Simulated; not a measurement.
# CsCdN3O6, PBE: a self-consistent calculation at fixed positions

Program: an electronic-structure code (development build), plane waves with its own PAW datasets. The cell is strained, with displaced atoms. It was generated, and needn't be a real material.

## Input

Lengths are in Å, energies in eV and positions fractional. Keys for the starting density, mixing and convergence are left out.

```yaml
crystal:
  lattice:
    - [5.600399, 0.123093, -0.190819]
    - [0.123093, 5.302774, 0.10619]
    - [-0.190819, 0.10619, 5.479767]
  atoms:
    - { symbol: Cs, position: [0.985136, 0.993303, 0.003055] }
    - { symbol: Cd, position: [0.500538, 0.491011, 0.510775] }
    - { symbol: "N", position: [0.003506, 0.494189, 0.506794] }
    - { symbol: "N", position: [0.518502, 0.989147, 0.487726] }
    - { symbol: "N", position: [0.473976, 0.505794, 0.996466] }
    - { symbol: O, position: [0.015952, 0.234554, 0.525028] }
    - { symbol: O, position: [0.004879, 0.752957, 0.472639] }
    - { symbol: O, position: [0.499077, 0.013567, 0.243802] }
    - { symbol: O, position: [0.502599, 0.015192, 0.774435] }
    - { symbol: O, position: [0.238366, 0.493809, 0.018136] }
    - { symbol: O, position: [0.761472, 0.487091, 0.000618] }
kpoints:
  mp_grid: { grid: [3, 4, 4], shift: [0.0, 0.0, 0.5] }
magnetization:
  spin_polarized: false
scf:
  occupations: { method: fermi_dirac, width: 0.0794 }
  lower_state_search: "off"
hamiltonian:
  pseudopotentials: { kind: paw }
  xc: pbe
basis:
  ecutwfc: 420
```

## Result

- Free energy: -18458.8807 eV per cell, -1678.0801 eV per atom (its zero depends on the PAW datasets)
- Energy extrapolated to zero smearing: -18458.7321 eV per cell
- Valence electrons: 80
- k-points at the start of the run: 24
- Spin: not polarised

Electrons near each atom are the smooth valence density's integral over a sphere (radii in Å: Cs 1.40, Cd 1.40, N 1.02, O 0.95). The spheres may overlap, only waves up to 11 Å⁻¹ are summed, and the values aren't ionic charges.

| Atom | Electrons |
|---|---|
| Cs 1 | 6.73 |
| Cd 2 | 18.47 |
| N 3 | 5.18 |
| N 4 | 4.99 |
| N 5 | 4.94 |
| O 6 | 5.59 |
| O 7 | 5.59 |
| O 8 | 5.67 |
| O 9 | 5.38 |
| O 10 | 5.66 |
| O 11 | 5.38 |

Long-wave Fourier components of the smooth valence density, as its integral over the cell times exp(-iG·r), in electrons:

| h k l | d, Å | Re | Im |
|---|---|---|---|
| 1 0 0 | 5.586 | -14.7 | -0.17 |
| 0 0 1 | 5.466 | -14.0 | 0.36 |
| 0 1 0 | 5.295 | -14.6 | -1.96 |
| 1 0 -1 | 4.052 | 7.19 | 1.11 |
| 1 1 0 | 3.937 | 6.14 | 2.77 |
| 0 1 1 | 3.885 | 8.46 | -0.72 |
| 1 0 1 | 3.777 | 5.67 | -0.85 |
| 1 -1 0 | 3.755 | 6.21 | 0.06 |
| 0 1 -1 | 3.727 | 4.79 | 1.31 |
| 1 1 -1 | 3.223 | -4.10 | -1.08 |
| 1 -1 -1 | 3.213 | -2.48 | -0.49 |
| 1 1 1 | 3.167 | -0.62 | 1.12 |
| 1 -1 1 | 2.990 | -4.61 | 1.92 |
| 2 0 0 | 2.793 | 31.8 | -0.70 |

This state isn't known to be the ground state.
